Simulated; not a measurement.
# Si2MnTi2, a composed functional: a self-consistent calculation at fixed positions

Program: an electronic-structure code (development build), plane waves with its own PAW datasets. The cell is a known structure type with other elements put in, at an estimated volume. It was generated, and needn't be a real material.

## Input

Lengths are in Å, energies in eV and positions fractional. Keys for the starting density, mixing and convergence are left out.

```yaml
crystal:
  lattice:
    - [0.0, 3.90422848, 0.0]
    - [3.90422848, 0.0, 0.0]
    - [1.95211374, 1.95211374, -4.8319656]
  atoms:
    - { symbol: Si, position: [0.384, 0.384, 0.232] }
    - { symbol: Si, position: [0.616, 0.616, 0.768] }
    - { symbol: Mn, position: [0.0, 0.0, 0.0], spin: 4.5 }
    - { symbol: Ti, position: [0.75, 0.25, 0.5], spin: -1.0 }
    - { symbol: Ti, position: [0.25, 0.75, 0.5], spin: 1.0 }
kpoints:
  mp_grid: { grid: [3, 3, 2], shift: [0, 0, 0] }
magnetization:
  spin_polarized: true
scf:
  occupations: { method: fermi_dirac }
hamiltonian:
  pseudopotentials: { kind: paw }
  xc: { exchange: pbe, correlation: pbe, exx: { coeff: 0.319 } }
basis:
  ecutwfc: 420
```

## Result

The hybrid ran on the mesh above. Its free energy and density were then corrected to a 5×5×4 mesh, by adding the change that a PBE run showed between the two meshes.

- Free energy: -10169.4446 eV per cell, -2033.8889 eV per atom (its zero depends on the PAW datasets)
- Valence electrons: 47
- k-points at the start of the run: 8
- Spin: collinear
- Total spin moment of the cell: about 4.9 μB

Electrons near each atom are the smooth valence density's integral over a sphere (radii in Å: Si 1.40, Mn 1.40, Ti 1.40). The spheres may overlap, only waves up to 11 Å⁻¹ are summed, and the values aren't ionic charges. The spin moments are the program's own, from other spheres that don't overlap.

| Atom | Electrons | Spin moment, μB |
|---|---|---|
| Si 1 | 4.14 | -0.02 |
| Si 2 | 4.14 | -0.02 |
| Mn 3 | 13.90 | 4.51 |
| Ti 4 | 11.51 | 0.15 |
| Ti 5 | 11.51 | 0.16 |

Long-wave Fourier components of the smooth valence density, as its integral over the cell times exp(-iG·r), in electrons:

| h k l | d, Å | Re | Im |
|---|---|---|---|
| 0 0 1 | 4.832 | -6.25 | 0.00 |
| 0 1 0 | 3.620 | 8.84 | 0.00 |
| 0 1 1 | 3.620 | 8.85 | 0.00 |
| 1 0 0 | 3.620 | 8.84 | 0.00 |
| 1 0 1 | 3.620 | 8.85 | 0.00 |
| 1 1 1 | 2.761 | -1.92 | 0.00 |
| 1 -1 0 | 2.761 | -1.86 | 0.00 |
| 0 1 2 | 2.485 | 9.80 | 0.00 |
| 0 1 -1 | 2.485 | 9.80 | 0.00 |
| 1 0 2 | 2.485 | 9.80 | 0.00 |
| 1 0 -1 | 2.485 | 9.80 | 0.00 |
| 0 0 2 | 2.416 | 19.8 | 0.00 |
| 1 1 0 | 2.397 | 20.7 | 0.00 |
| 1 1 2 | 2.397 | 20.7 | 0.00 |

A later search on this cell and these settings reached a lower state, so the state above isn't the ground state.
